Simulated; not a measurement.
# Ag2Te4Ga2, a composed functional: a self-consistent calculation at fixed positions

Program: an electronic-structure code (development build), plane waves with its own PAW datasets. The cell is a slab in vacuum. It was generated, and needn't be a real material.

## Input

Lengths are in Å, energies in eV and positions fractional. Keys for the starting density, mixing and convergence are left out.

```yaml
crystal:
  lattice:
    - [6.350347, 0.0, 0.0]
    - [2.770586, -6.737092, 0.0]
    - [0.0, 0.0, 21.75373724]
  atoms:
    - { symbol: Ag, position: [0.766148, 0.451952, 0.60926254] }
    - { symbol: Ag, position: [0.711551, 0.596699, 0.42457477] }
    - { symbol: Te, position: [0.297804, 0.897133, 0.45517619] }
    - { symbol: Te, position: [0.601894, 0.282384, 0.39073746] }
    - { symbol: Te, position: [0.676285, 0.133168, 0.57256083] }
    - { symbol: Te, position: [0.988956, 0.521777, 0.5149572] }
    - { symbol: Ga, position: [0.386116, 0.205572, 0.48398869] }
    - { symbol: Ga, position: [0.073041, 0.834663, 0.54460821] }
kpoints:
  mp_grid: { grid: [3, 3, 1], shift: [0.0, 0.5, 0.0] }
magnetization:
  spin_polarized: false
scf:
  occupations: { method: fermi_dirac }
  lower_state_search: "off"
hamiltonian:
  pseudopotentials: { kind: paw }
  xc:
    exchange: { pbe: { weight: 1.0, kappa: 1.143, mu: 0.1566 } }
    correlation: pbesol
efield:
  axis: 3
  dipole_correction: true
basis:
  ecutwfc: 420
```

## Result

- Free energy: -50367.2436 eV per cell, -6295.9055 eV per atom (its zero depends on the PAW datasets)
- Energy extrapolated to zero smearing: -50367.1909 eV per cell
- Valence electrons: 128
- k-points at the start of the run: 5
- Spin: not polarised

Electrons near each atom are the smooth valence density's integral over a sphere (radii in Å: Ag 1.40, Te 1.40, Ga 1.40). The spheres may overlap, only waves up to 11 Å⁻¹ are summed, and the values aren't ionic charges.

| Atom | Electrons |
|---|---|
| Ag 1 | 17.97 |
| Ag 2 | 18.06 |
| Te 3 | 14.16 |
| Te 4 | 14.07 |
| Te 5 | 14.16 |
| Te 6 | 14.20 |
| Ga 7 | 12.03 |
| Ga 8 | 11.91 |

Long-wave Fourier components of the smooth valence density, as its integral over the cell times exp(-iG·r), in electrons:

| h k l | d, Å | Re | Im |
|---|---|---|---|
| 0 0 1 | 21.754 | -114 | -0.43 |
| 0 0 2 | 10.877 | 77.4 | 1.00 |
| 0 0 3 | 7.251 | -33.3 | -1.84 |
| 0 1 0 | 6.737 | -17.5 | -10.6 |
| 0 1 1 | 6.436 | 14.9 | 5.78 |
| 0 1 -1 | 6.436 | 11.3 | 7.83 |
| 1 0 0 | 5.873 | -8.29 | 28.8 |
| 0 1 2 | 5.727 | -6.34 | 2.49 |
| 0 1 -2 | 5.727 | 1.87 | 1.72 |
| 1 0 1 | 5.670 | -1.10 | -7.54 |
| 1 0 -1 | 5.670 | 11.7 | -33.9 |
| 1 1 0 | 5.608 | 3.54 | -9.53 |
| 0 0 4 | 5.438 | -2.74 | 2.88 |
| 1 1 1 | 5.430 | -1.49 | 8.82 |

This state isn't known to be the ground state.
